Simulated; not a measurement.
# Se6I2Cd2Bi4, r2SCAN: a self-consistent calculation at fixed positions

Program: an electronic-structure code (development build), plane waves with its own PAW datasets. The cell is a known structure type with other elements put in, at an estimated volume. It was generated, and needn't be a real material.

## Input

Lengths are in Å, energies in eV and positions fractional. Keys for the starting density, mixing and convergence are left out.

```yaml
crystal:
  lattice:
    - [8.213712, 0.0, 0.0]
    - [0.0, 4.23026, 0.0]
    - [-2.807864, 0.0, 11.121031]
  atoms:
    - { symbol: Se, position: [0.04734, 0.25, 0.1522] }
    - { symbol: Se, position: [0.95266, 0.75, 0.8478] }
    - { symbol: Se, position: [0.20156, 0.25, 0.66381] }
    - { symbol: Se, position: [0.79844, 0.75, 0.33619] }
    - { symbol: I, position: [0.5955, 0.25, 0.8998] }
    - { symbol: I, position: [0.4045, 0.75, 0.1002] }
    - { symbol: Cd, position: [0.04709, 0.25, 0.41366] }
    - { symbol: Cd, position: [0.95291, 0.75, 0.58634] }
    - { symbol: Se, position: [0.69322, 0.25, 0.587] }
    - { symbol: Se, position: [0.30678, 0.75, 0.413] }
    - { symbol: Bi, position: [0.53023, 0.25, 0.3434] }
    - { symbol: Bi, position: [0.46977, 0.75, 0.6566] }
    - { symbol: Bi, position: [0.18924, 0.25, 0.93262] }
    - { symbol: Bi, position: [0.81076, 0.75, 0.06738] }
kpoints:
  mp_grid: { grid: [3, 4, 2], shift: [0.0, 0.5, 0.5] }
magnetization:
  spin_polarized: false
scf:
  occupations: { method: methfessel_paxton, width: 0.1024 }
  lower_state_search: "off"
hamiltonian:
  pseudopotentials: { kind: paw }
  xc: r2scan
basis:
  ecutwfc: 500
```

## Result

- Free energy: -114109.9162 eV per cell, -8150.7083 eV per atom (its zero depends on the PAW datasets)
- Energy extrapolated to zero smearing: -114109.9137 eV per cell
- Valence electrons: 230
- k-points at the start of the run: 6
- Spin: not polarised

Electrons near each atom are the smooth valence density's integral over a sphere (radii in Å: Se 1.40, I 1.40, Cd 1.40, Bi 1.40). The spheres may overlap, only waves up to 11 Å⁻¹ are summed, and the values aren't ionic charges.

| Atom | Electrons |
|---|---|
| Se 1 | 14.95 |
| Se 2 | 14.95 |
| Se 3 | 14.98 |
| Se 4 | 14.98 |
| I 5 | 15.16 |
| I 6 | 15.16 |
| Cd 7 | 18.59 |
| Cd 8 | 18.59 |
| Se 9 | 14.98 |
| Se 10 | 14.98 |
| Bi 11 | 12.63 |
| Bi 12 | 12.63 |
| Bi 13 | 12.63 |
| Bi 14 | 12.63 |

Long-wave Fourier components of the smooth valence density, as its integral over the cell times exp(-iG·r), in electrons:

| h k l | d, Å | Re | Im |
|---|---|---|---|
| 0 0 1 | 11.121 | -21.2 | 0.00 |
| 1 0 0 | 7.964 | 21.0 | 0.00 |
| 1 0 -1 | 7.387 | -7.91 | 0.00 |
| 1 0 1 | 5.834 | -6.19 | 0.00 |
| 0 0 2 | 5.561 | 22.0 | 0.00 |
| 1 0 -2 | 5.195 | 7.63 | 0.00 |
| 1 0 2 | 4.111 | 2.41 | 0.00 |
| 2 0 -1 | 4.079 | -13.1 | 0.00 |
| 2 0 0 | 3.982 | 20.1 | 0.00 |
| 0 1 1 | 3.954 | 4.21 | 0.00 |
| 0 1 -1 | 3.954 | -4.21 | 0.00 |
| 1 1 0 | 3.736 | -17.2 | 0.00 |
| 1 -1 0 | 3.736 | 17.2 | 0.00 |
| 1 0 -3 | 3.728 | 3.34 | 0.00 |

This state isn't known to be the ground state.
